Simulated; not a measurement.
# Na4Zr2S6, a composed functional: a self-consistent calculation at fixed positions

Program: an electronic-structure code (development build), plane waves with its own PAW datasets. The cell is a known structure type with other elements put in, then strained and with its atoms displaced. It was generated, and needn't be a real material.

## Input

Lengths are in Å, energies in eV and positions fractional. Keys for the starting density, mixing and convergence are left out.

```yaml
crystal:
  lattice:
    - [6.691316, 0.027387, -0.00694]
    - [3.321909, -5.778083, 0.068186]
    - [2.267805, 0.091225, -6.574784]
  atoms:
    - { symbol: Na, position: [0.025223, 0.967176, 0.031573] }
    - { symbol: Na, position: [0.139191, 0.705265, 0.474977] }
    - { symbol: Na, position: [0.856145, 0.304746, 0.521249] }
    - { symbol: Zr, position: [0.684001, 0.676214, 0.99915] }
    - { symbol: Zr, position: [0.343294, 0.338181, 0.024562] }
    - { symbol: Na, position: [0.521528, 0.983723, 0.472476] }
    - { symbol: S, position: [0.877884, 0.652732, 0.233324] }
    - { symbol: S, position: [0.418224, 0.652111, 0.792489] }
    - { symbol: S, position: [0.122083, 0.347699, 0.779745] }
    - { symbol: S, position: [0.535953, 0.396155, 0.253208] }
    - { symbol: S, position: [0.286134, 0.981564, 0.204614] }
    - { symbol: S, position: [0.710149, 0.016341, 0.786511] }
kpoints:
  mp_grid: { grid: [3, 3, 3], shift: [0.5, 0.0, 0.0] }
magnetization:
  spin_polarized: false
scf:
  occupations: { method: fermi_dirac }
  lower_state_search: "off"
hamiltonian:
  pseudopotentials: { kind: paw }
  xc: { exchange: r2scan, correlation: pbe }
basis:
  ecutwfc: 500
```

## Result

- Free energy: -19798.9373 eV per cell, -1649.9114 eV per atom (its zero depends on the PAW datasets)
- Energy extrapolated to zero smearing: -19798.9373 eV per cell
- Valence electrons: 96
- k-points at the start of the run: 14
- Spin: not polarised

Electrons near each atom are the smooth valence density's integral over a sphere (radii in Å: Na 1.40, Zr 1.40, S 1.32). The spheres may overlap, only waves up to 11 Å⁻¹ are summed, and the values aren't ionic charges.

| Atom | Electrons |
|---|---|
| Na 1 | 8.41 |
| Na 2 | 8.31 |
| Na 3 | 8.23 |
| Zr 4 | 9.91 |
| Zr 5 | 9.81 |
| Na 6 | 8.29 |
| S 7 | 5.56 |
| S 8 | 5.41 |
| S 9 | 5.39 |
| S 10 | 5.44 |
| S 11 | 5.52 |
| S 12 | 5.46 |

Long-wave Fourier components of the smooth valence density, as its integral over the cell times exp(-iG·r), in electrons:

| h k l | d, Å | Re | Im |
|---|---|---|---|
| 0 0 1 | 6.571 | 8.89 | -4.77 |
| 0 1 0 | 5.790 | -0.94 | 4.15 |
| 1 1 0 | 5.551 | -3.01 | 1.66 |
| 1 0 0 | 5.549 | -3.17 | -0.69 |
| 1 0 1 | 5.048 | -5.45 | -1.81 |
| 1 1 1 | 4.967 | -2.87 | 0.40 |
| 0 1 -1 | 4.399 | -5.74 | 2.90 |
| 0 1 1 | 4.292 | 0.89 | 0.71 |
| 1 1 -1 | 3.761 | -1.86 | 0.54 |
| 1 0 -1 | 3.726 | -0.23 | -3.15 |
| 2 1 1 | 3.302 | -6.21 | -5.72 |
| 1 2 0 | 3.295 | -0.58 | -0.13 |
| 1 -1 0 | 3.294 | 0.81 | -1.27 |
| 1 0 2 | 3.291 | 4.38 | -3.59 |

This state isn't known to be the ground state.
